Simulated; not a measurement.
# Na3F6Tl, a composed functional: a self-consistent calculation at fixed positions

Program: an electronic-structure code (development build), plane waves with its own PAW datasets. The cell is a known structure type with other elements put in, then strained and with its atoms displaced. It was generated, and needn't be a real material.

## Input

Lengths are in Å, energies in eV and positions fractional. Keys for the starting density, mixing and convergence are left out.

```yaml
crystal:
  lattice:
    - [-0.030489, 5.940576, 0.002852]
    - [5.873251, -0.030489, -0.039014]
    - [2.949551, 2.952984, -4.262453]
  atoms:
    - { symbol: Na, position: [0.466042, 0.505509, 0.00573] }
    - { symbol: F, position: [0.185503, 0.208049, 0.603994] }
    - { symbol: F, position: [0.778081, 0.805699, 0.427903] }
    - { symbol: Na, position: [0.709498, 0.240867, 0.530934] }
    - { symbol: Na, position: [0.232054, 0.773471, 0.481947] }
    - { symbol: F, position: [0.974324, 0.324609, 0.992853] }
    - { symbol: F, position: [0.30384, 0.036005, 0.989316] }
    - { symbol: F, position: [0.021013, 0.761659, 0.978543] }
    - { symbol: F, position: [0.702151, 0.986282, 0.012144] }
    - { symbol: Tl, position: [0.950422, 0.984049, 0.040891] }
kpoints:
  mp_grid: { grid: [4, 4, 4], shift: [0.5, 0.0, 0.0] }
magnetization:
  spin_polarized: false
scf:
  occupations: { method: fermi_dirac, width: 0.0686 }
  lower_state_search: "off"
hamiltonian:
  pseudopotentials: { kind: paw }
  xc: { exchange: r2scan, correlation: pbesol }
basis:
  ecutwfc: 500
```

## Result

- Free energy: -20796.9970 eV per cell, -2079.6997 eV per atom (its zero depends on the PAW datasets)
- Energy extrapolated to zero smearing: -20796.9915 eV per cell
- Valence electrons: 82
- k-points at the start of the run: 32
- Spin: not polarised

Electrons near each atom are the smooth valence density's integral over a sphere (radii in Å: Na 1.40, F 0.96, Tl 1.40). The spheres may overlap, only waves up to 11 Å⁻¹ are summed, and the values aren't ionic charges.

| Atom | Electrons |
|---|---|
| Na 1 | 8.11 |
| F 2 | 6.88 |
| F 3 | 7.07 |
| Na 4 | 8.20 |
| Na 5 | 8.19 |
| F 6 | 6.88 |
| F 7 | 6.85 |
| F 8 | 7.28 |
| F 9 | 7.23 |
| Tl 10 | 16.51 |

Long-wave Fourier components of the smooth valence density, as its integral over the cell times exp(-iG·r), in electrons:

| h k l | d, Å | Re | Im |
|---|---|---|---|
| 1 0 0 | 4.869 | 13.3 | 1.70 |
| 1 0 1 | 4.865 | 14.0 | 0.46 |
| 0 1 1 | 4.860 | 15.8 | -1.93 |
| 0 1 0 | 4.800 | 17.9 | 0.66 |
| 0 0 1 | 4.244 | 16.2 | 0.26 |
| 1 -1 0 | 4.198 | 7.77 | 0.99 |
| 1 1 1 | 4.155 | 7.79 | 1.14 |
| 1 -1 -1 | 3.000 | 9.14 | 5.08 |
| 1 1 2 | 2.982 | 11.6 | 2.46 |
| 2 0 1 | 2.970 | 37.6 | 12.4 |
| 1 -1 1 | 2.970 | 12.6 | 1.69 |
| 1 1 0 | 2.956 | 10.8 | 5.66 |
| 0 2 1 | 2.936 | 39.1 | -2.10 |
| 0 1 2 | 2.562 | -3.09 | -0.22 |

This state isn't known to be the ground state.
